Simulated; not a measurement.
# As, a composed functional: a self-consistent calculation at fixed positions

Program: an electronic-structure code (development build), plane waves with its own PAW datasets. The cell is a known structure type with other elements put in, at an estimated volume. It was generated, and needn't be a real material.

## Input

Lengths are in Å, energies in eV and positions fractional. Keys for the starting density, mixing and convergence are left out.

```yaml
crystal:
  lattice:
    - [-2.135617, 2.135617, 2.29769]
    - [2.135617, -2.135617, 2.29769]
    - [2.135617, 2.135617, -2.29769]
  atoms:
    - { symbol: As, position: [0.0, 0.0, 0.0] }
kpoints:
  mp_grid: { grid: [4, 4, 4], shift: [0, 0, 0] }
magnetization:
  spin_polarized: false
scf:
  occupations: { method: fermi_dirac }
hamiltonian:
  pseudopotentials: { kind: paw }
  xc: { exchange: pbe, correlation: pbe, exx: { coeff: 0.087 } }
basis:
  ecutwfc: 420
```

## Result

The hybrid ran on the mesh above. Its free energy and density were then corrected to a 6×6×6 mesh, by adding the change that a PBE run showed between the two meshes.

- Free energy: -4854.2337 eV per cell, -4854.2337 eV per atom (its zero depends on the PAW datasets)
- Valence electrons: 15
- k-points at the start of the run: 13
- Spin: not polarised

Electrons near each atom are the smooth valence density's integral over a sphere (radii in Å: As 1.40). The spheres may overlap, only waves up to 11 Å⁻¹ are summed, and the values aren't ionic charges.

| Atom | Electrons |
|---|---|
| As 1 | 13.32 |

Long-wave Fourier components of the smooth valence density, as its integral over the cell times exp(-iG·r), in electrons:

| h k l | d, Å | Re | Im |
|---|---|---|---|
| 0 1 0 | 3.128 | 10.1 | 0.00 |
| 0 1 -1 | 3.128 | 10.1 | 0.00 |
| 1 0 0 | 3.128 | 10.1 | 0.00 |
| 1 0 -1 | 3.128 | 10.1 | 0.00 |
| 0 0 1 | 3.020 | 9.90 | 0.00 |
| 1 -1 0 | 3.020 | 9.90 | 0.00 |
| 1 1 -1 | 2.298 | 8.09 | 0.00 |
| 1 -1 1 | 2.136 | 7.62 | 0.00 |
| 1 -1 -1 | 2.136 | 7.62 | 0.00 |
| 0 2 -1 | 1.829 | 6.55 | 0.00 |
| 1 1 0 | 1.829 | 6.55 | 0.00 |
| 1 1 -2 | 1.829 | 6.55 | 0.00 |
| 2 0 -1 | 1.829 | 6.55 | 0.00 |
| 0 1 1 | 1.764 | 6.30 | 0.00 |

This state isn't known to be the ground state.
